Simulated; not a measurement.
# Na2Cl2Pt, r2SCANh: a self-consistent calculation at fixed positions

Program: an electronic-structure code (development build), plane waves with its own PAW datasets. The cell is a known structure type with other elements put in, at an estimated volume. It was generated, and needn't be a real material.

## Input

Lengths are in Å, energies in eV and positions fractional. Keys for the starting density, mixing and convergence are left out.

```yaml
crystal:
  lattice:
    - [0.0, 3.63968, 0.0]
    - [5.350411, 0.0, 0.0]
    - [2.675206, 1.81984, -5.594301]
  atoms:
    - { symbol: Na, position: [0.32, 0.32, 0.36] }
    - { symbol: Na, position: [0.68, 0.68, 0.64] }
    - { symbol: Cl, position: [0.36, 0.86, 0.28] }
    - { symbol: Cl, position: [0.64, 0.14, 0.72] }
    - { symbol: Pt, position: [0.0, 0.0, 0.0] }
kpoints:
  mp_grid: { grid: [3, 2, 2], shift: [0, 0, 0] }
magnetization:
  spin_polarized: false
scf:
  occupations: { method: fermi_dirac }
hamiltonian:
  pseudopotentials: { kind: paw }
  xc: r2scanh
basis:
  ecutwfc: 500
```

## Result

The hybrid ran on the mesh above. Its free energy and density were then corrected to a 5×4×3 mesh, by adding the change that an r2SCAN run showed between the two meshes.

- Free energy: -17682.4946 eV per cell, -3536.4989 eV per atom (its zero depends on the PAW datasets)
- Valence electrons: 50
- k-points at the start of the run: 6
- Spin: not polarised

Electrons near each atom are the smooth valence density's integral over a sphere (radii in Å: Na 1.40, Cl 1.28, Pt 1.40). The spheres may overlap, only waves up to 11 Å⁻¹ are summed, and the values aren't ionic charges.

| Atom | Electrons |
|---|---|
| Na 1 | 8.27 |
| Na 2 | 8.27 |
| Cl 3 | 6.43 |
| Cl 4 | 6.43 |
| Pt 5 | 17.16 |

Long-wave Fourier components of the smooth valence density, as its integral over the cell times exp(-iG·r), in electrons:

| h k l | d, Å | Re | Im |
|---|---|---|---|
| 0 0 1 | 5.594 | 3.14 | 0.00 |
| 0 1 0 | 4.827 | 15.1 | 0.00 |
| 0 1 1 | 4.827 | 15.1 | 0.00 |
| 1 0 0 | 3.461 | 1.16 | 0.00 |
| 1 0 1 | 3.461 | 1.16 | 0.00 |
| 0 1 2 | 3.060 | 17.7 | 0.00 |
| 0 1 -1 | 3.060 | 17.7 | 0.00 |
| 1 1 1 | 3.009 | 17.3 | 0.00 |
| 1 -1 0 | 3.009 | 17.3 | 0.00 |
| 0 0 2 | 2.797 | 2.10 | 0.00 |
| 0 2 1 | 2.675 | 28.0 | 0.00 |
| 1 1 0 | 2.650 | 2.77 | 0.00 |
| 1 1 2 | 2.650 | 2.77 | 0.00 |
| 1 -1 1 | 2.650 | 2.77 | 0.00 |

This state isn't known to be the ground state.
